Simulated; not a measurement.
# Na2Fe2F6, PBE: a self-consistent calculation at fixed positions

Program: an electronic-structure code (development build), plane waves with its own PAW datasets. The cell matches entry 4341415 of the Crystallography Open Database, at 1.007 times its volume per atom.

## Input

Lengths are in Å, energies in eV and positions fractional. Keys for the starting density, mixing and convergence are left out.

```yaml
crystal:
  lattice:
    - [1.5726958, 5.11679733, 0.0]
    - [1.5726958, -5.11679733, 0.0]
    - [0.0, 0.0, -7.47693871]
  atoms:
    - { symbol: Na, position: [0.7457, 0.2543, 0.75], spin: 0.0 }
    - { symbol: Na, position: [0.2543, 0.7457, 0.25], spin: 0.0 }
    - { symbol: Fe, position: [0.0, 0.0, 0.0], spin: 4.0 }
    - { symbol: Fe, position: [0.0, 0.0, 0.5], spin: -4.0 }
    - { symbol: F, position: [0.0842, 0.9158, 0.75], spin: 0.0 }
    - { symbol: F, position: [0.9158, 0.0842, 0.25], spin: 0.0 }
    - { symbol: F, position: [0.6278, 0.3722, 0.0563], spin: 0.0 }
    - { symbol: F, position: [0.3722, 0.6278, 0.5563], spin: 0.0 }
    - { symbol: F, position: [0.3722, 0.6278, 0.9437], spin: 0.0 }
    - { symbol: F, position: [0.6278, 0.3722, 0.4437], spin: 0.0 }
kpoints:
  mp_grid: { grid: [6, 6, 3], shift: [0.5, 0.5, 0.5] }
magnetization:
  spin_polarized: true
scf:
  occupations: { method: gaussian, width: 0.0414 }
hamiltonian:
  pseudopotentials: { kind: paw }
  xc: pbe
basis:
  ecutwfc: 420
```

## Result

- Free energy: -16789.6911 eV per cell, -1678.9691 eV per atom (its zero depends on the PAW datasets)
- Energy extrapolated to zero smearing: -16789.6911 eV per cell
- Valence electrons: 92
- k-points at the start of the run: 33
- Spin: collinear
- Total spin moment of the cell: about 0.0 μB

Electrons near each atom are the smooth valence density's integral over a sphere (radii in Å: Na 1.40, Fe 1.40, F 0.96). The spheres may overlap, only waves up to 11 Å⁻¹ are summed, and the values aren't ionic charges. The spin moments are the program's own, from other spheres that don't overlap.

| Atom | Electrons | Spin moment, μB |
|---|---|---|
| Na 1 | 8.32 | 0.00 |
| Na 2 | 8.32 | 0.00 |
| Fe 3 | 15.41 | 3.39 |
| Fe 4 | 15.41 | -3.39 |
| F 5 | 6.74 | 0.00 |
| F 6 | 6.74 | 0.00 |
| F 7 | 6.72 | 0.08 |
| F 8 | 6.72 | -0.08 |
| F 9 | 6.72 | 0.08 |
| F 10 | 6.72 | -0.08 |

Long-wave Fourier components of the smooth valence density, as its integral over the cell times exp(-iG·r), in electrons:

| h k l | d, Å | Re | Im |
|---|---|---|---|
| 1 -1 0 | 5.117 | 17.4 | 0.00 |
| 1 -1 1 | 4.223 | 2.97 | 0.00 |
| 1 -1 -1 | 4.223 | -2.97 | 0.00 |
| 0 0 2 | 3.739 | 16.8 | 0.00 |
| 1 -1 2 | 3.019 | 30.0 | 0.00 |
| 1 -1 -2 | 3.019 | 30.0 | 0.00 |
| 0 1 0 | 3.007 | 16.5 | 0.00 |
| 1 0 0 | 3.007 | 16.5 | 0.00 |
| 0 1 1 | 2.789 | 2.36 | 0.00 |
| 0 1 -1 | 2.789 | -2.36 | 0.00 |
| 1 0 1 | 2.789 | -2.36 | 0.00 |
| 1 0 -1 | 2.789 | 2.36 | 0.00 |
| 2 -2 0 | 2.558 | 7.82 | 0.00 |
| 2 -2 1 | 2.421 | 7.16 | 0.00 |

This state isn't known to be the ground state.
